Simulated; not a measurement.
# I6Y2, PBE: a self-consistent calculation at fixed positions

Program: an electronic-structure code (development build), plane waves with its own PAW datasets. The cell matches entry 2206574 of the Crystallography Open Database, at 0.979 times its volume per atom.

## Input

Lengths are in Å, energies in eV and positions fractional. Keys for the starting density, mixing and convergence are left out.

```yaml
crystal:
  lattice:
    - [7.433174, 0.0, 0.0]
    - [-3.716587, 6.437325, 0.0]
    - [-3.716587, 2.145775, 6.910516]
  atoms:
    - { symbol: I, position: [0.07123, 0.58246, 0.24936] }
    - { symbol: I, position: [0.41754, 0.23941, 0.24936] }
    - { symbol: I, position: [0.76059, 0.92877, 0.24936] }
    - { symbol: I, position: [0.92877, 0.41754, 0.75064] }
    - { symbol: I, position: [0.58246, 0.76059, 0.75064] }
    - { symbol: I, position: [0.23941, 0.07123, 0.75064] }
    - { symbol: "Y", position: [0.16627, 0.83373, 0.49881] }
    - { symbol: "Y", position: [0.83373, 0.16627, 0.50119] }
kpoints:
  mp_grid: { grid: [3, 3, 3], shift: [0.0, 0.0, 0.0] }
magnetization:
  spin_polarized: false
scf:
  occupations: { method: fermi_dirac }
  lower_state_search: "off"
hamiltonian:
  pseudopotentials: { kind: paw }
  xc: pbe
basis:
  ecutwfc: 420
```

## Result

- Free energy: -52786.1792 eV per cell, -6598.2724 eV per atom (its zero depends on the PAW datasets)
- Energy extrapolated to zero smearing: -52786.1792 eV per cell
- Valence electrons: 124
- k-points at the start of the run: 6
- Spin: not polarised

Electrons near each atom are the smooth valence density's integral over a sphere (radii in Å: I 1.40, Y 1.40). The spheres may overlap, only waves up to 11 Å⁻¹ are summed, and the values aren't ionic charges.

| Atom | Electrons |
|---|---|
| I 1 | 15.14 |
| I 2 | 15.14 |
| I 3 | 15.14 |
| I 4 | 15.14 |
| I 5 | 15.14 |
| I 6 | 15.14 |
| Y 7 | 8.81 |
| Y 8 | 8.81 |

Long-wave Fourier components of the smooth valence density, as its integral over the cell times exp(-iG·r), in electrons:

| h k l | d, Å | Re | Im |
|---|---|---|---|
| 0 0 1 | 6.910 | -17.9 | 0.00 |
| 1 0 0 | 6.148 | 11.7 | 0.00 |
| 0 1 0 | 6.148 | 11.7 | 0.00 |
| 1 -1 -1 | 6.148 | 11.7 | 0.00 |
| 0 1 1 | 5.469 | -10.1 | 0.00 |
| 1 0 -1 | 5.469 | -10.1 | 0.00 |
| 1 -1 0 | 5.469 | -10.1 | 0.00 |
| 0 1 -1 | 4.037 | -5.13 | 0.00 |
| 1 0 1 | 4.037 | -5.13 | 0.00 |
| 1 -1 -2 | 4.037 | -5.13 | 0.00 |
| 1 1 0 | 3.717 | -22.7 | 0.00 |
| 1 -2 -1 | 3.717 | -22.7 | 0.00 |
| 2 -1 -1 | 3.717 | -22.7 | 0.00 |
| 0 1 2 | 3.486 | 3.59 | 0.00 |

This state isn't known to be the ground state.
